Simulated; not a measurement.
# Ni4Si2O8, PBE +U: a self-consistent calculation at fixed positions

Program: an electronic-structure code (development build), plane waves with its own PAW datasets. The cell matches entry 9005817 of the Crystallography Open Database, at 0.972 times its volume per atom.

## Input

Lengths are in Å, energies in eV and positions fractional. Keys for the starting density, mixing and convergence are left out.

```yaml
crystal:
  lattice:
    - [0.0, 3.98429194, 3.98429194]
    - [3.98429194, 0.0, 3.98429194]
    - [3.98429194, 3.98429194, 0.0]
  atoms:
    - { symbol: Ni, position: [0.625, 0.625, 0.625] }
    - { symbol: Ni, position: [0.125, 0.625, 0.625] }
    - { symbol: Ni, position: [0.625, 0.625, 0.125] }
    - { symbol: Ni, position: [0.625, 0.125, 0.625] }
    - { symbol: Si, position: [0.0, 0.0, 0.0] }
    - { symbol: Si, position: [0.25, 0.25, 0.25] }
    - { symbol: O, position: [0.3689, 0.3689, 0.3689] }
    - { symbol: O, position: [0.3567, 0.8811, 0.8811] }
    - { symbol: O, position: [0.3689, 0.3689, 0.8933] }
    - { symbol: O, position: [0.8811, 0.3567, 0.8811] }
    - { symbol: O, position: [0.8933, 0.3689, 0.3689] }
    - { symbol: O, position: [0.8811, 0.8811, 0.8811] }
    - { symbol: O, position: [0.3689, 0.8933, 0.3689] }
    - { symbol: O, position: [0.8811, 0.8811, 0.3567] }
kpoints:
  mp_grid: { grid: [4, 4, 4], shift: [0.0, 0.0, 0.0] }
magnetization:
  spin_polarized: true
scf:
  occupations: { method: fermi_dirac }
hamiltonian:
  pseudopotentials: { kind: paw }
  xc: pbe
  hubbard:
    projectors: all-electron-ortho-atomic
    sites: [{ species: Ni, l: d, u_eff: 4.86 }]
basis:
  ecutwfc: 420
```

## Result

- Free energy: -29167.5121 eV per cell, -2083.3937 eV per atom (its zero depends on the PAW datasets)
- Energy extrapolated to zero smearing: -29167.5121 eV per cell
- Valence electrons: 128
- k-points at the start of the run: 36 (the crystal's symmetry wasn't imposed)
- Spin: collinear
- Total spin moment of the cell: about 8.0 μB

Electrons near each atom are the smooth valence density's integral over a sphere (radii in Å: Ni 1.38, Si 1.40, O 0.95). The spheres may overlap, only waves up to 11 Å⁻¹ are summed, and the values aren't ionic charges. The spin moments are the program's own, from other spheres that don't overlap.

| Atom | Electrons | Spin moment, μB |
|---|---|---|
| Ni 1 | 17.79 | 1.67 |
| Ni 2 | 17.79 | 1.67 |
| Ni 3 | 17.79 | 1.67 |
| Ni 4 | 17.79 | 1.67 |
| Si 5 | 7.05 | 0.01 |
| Si 6 | 7.05 | 0.01 |
| O 7 | 5.90 | 0.11 |
| O 8 | 5.90 | 0.11 |
| O 9 | 5.90 | 0.11 |
| O 10 | 5.90 | 0.11 |
| O 11 | 5.90 | 0.11 |
| O 12 | 5.90 | 0.11 |
| O 13 | 5.90 | 0.11 |
| O 14 | 5.90 | 0.11 |

Long-wave Fourier components of the smooth valence density, as its integral over the cell times exp(-iG·r), in electrons:

| h k l | d, Å | Re | Im |
|---|---|---|---|
| 0 1 0 | 4.601 | -18.2 | 18.2 |
| 1 0 0 | 4.601 | -18.2 | 18.2 |
| 1 1 1 | 4.601 | -18.2 | -18.2 |
| 0 0 1 | 4.601 | -18.2 | 18.2 |
| 1 -1 0 | 2.817 | 1.64 | 0.00 |
| 0 1 -1 | 2.817 | 1.64 | 0.00 |
| 1 0 -1 | 2.817 | 1.64 | 0.00 |
| 1 2 1 | 2.817 | 1.64 | 0.00 |
| 2 1 1 | 2.817 | 1.64 | 0.00 |
| 1 1 2 | 2.817 | 1.64 | 0.00 |
| 1 2 0 | 2.403 | 17.7 | 17.7 |
| 2 1 0 | 2.403 | 17.7 | 17.7 |
| 2 2 1 | 2.403 | 17.7 | -17.7 |
| 0 2 1 | 2.403 | 17.7 | 17.7 |

This state isn't known to be the ground state.
